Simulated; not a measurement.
# YbS2, r2SCAN: a self-consistent calculation at fixed positions

Program: an electronic-structure code (development build), plane waves with its own PAW datasets. The system is an isolated atom, molecule or cluster in a periodic box.

## Input

Lengths are in Å, energies in eV and positions fractional. Keys for the starting density, mixing and convergence are left out.

```yaml
crystal:
  lattice:
    - [10.899693, 0.0, 0.0]
    - [0.0, 10.420817, 0.0]
    - [0.0, 0.0, 13.718162]
  atoms:
    - { symbol: Yb, position: [0.504959977, 0.506201417, 0.505115773] }
    - { symbol: S, position: [0.595463627, 0.576873632, 0.321422247] }
    - { symbol: S, position: [0.404536373, 0.423126368, 0.678577753] }
kpoints:
  mp_grid: { grid: [1, 1, 1], shift: [0.0, 0.0, 0.0] }
magnetization:
  spin_polarized: false
scf:
  occupations: { method: fermi_dirac }
  lower_state_search: standard
hamiltonian:
  pseudopotentials: { kind: paw }
  xc: r2scan
basis:
  ecutwfc: 500
```

## Result

- Free energy: -15614.9850 eV per cell, -5204.9950 eV per atom (its zero depends on the PAW datasets)
- Energy extrapolated to zero smearing: -15614.7567 eV per cell
- Valence electrons: 36
- k-points at the start of the run: 1
- Spin: not polarised

Electrons near each atom are the smooth valence density's integral over a sphere (radii in Å: Yb 1.40, S 1.32). The spheres may overlap, only waves up to 11 Å⁻¹ are summed, and the values aren't ionic charges.

| Atom | Electrons |
|---|---|
| Yb 1 | 21.84 |
| S 2 | 4.99 |
| S 3 | 5.00 |

Long-wave Fourier components of the smooth valence density, as its integral over the cell times exp(-iG·r), in electrons:

| h k l | d, Å | Re | Im |
|---|---|---|---|
| 0 0 1 | 13.718 | -28.0 | 0.73 |
| 1 0 0 | 10.900 | -32.3 | 0.68 |
| 0 1 0 | 10.421 | -32.9 | 0.85 |
| 1 0 1 | 8.534 | 31.9 | -1.38 |
| 1 0 -1 | 8.534 | 20.2 | 0.04 |
| 0 1 1 | 8.298 | 31.1 | -1.55 |
| 0 1 -1 | 8.298 | 21.5 | -0.13 |
| 1 1 0 | 7.532 | 26.9 | -1.49 |
| 1 -1 0 | 7.532 | 32.7 | 0.17 |
| 0 0 2 | 6.859 | 14.5 | -1.35 |
| 1 1 1 | 6.603 | -31.9 | 2.17 |
| 1 1 -1 | 6.603 | -14.9 | 0.77 |
| 1 -1 1 | 6.603 | -27.1 | 0.52 |
| 1 -1 -1 | 6.603 | -24.8 | -0.85 |

This state isn't known to be the ground state.
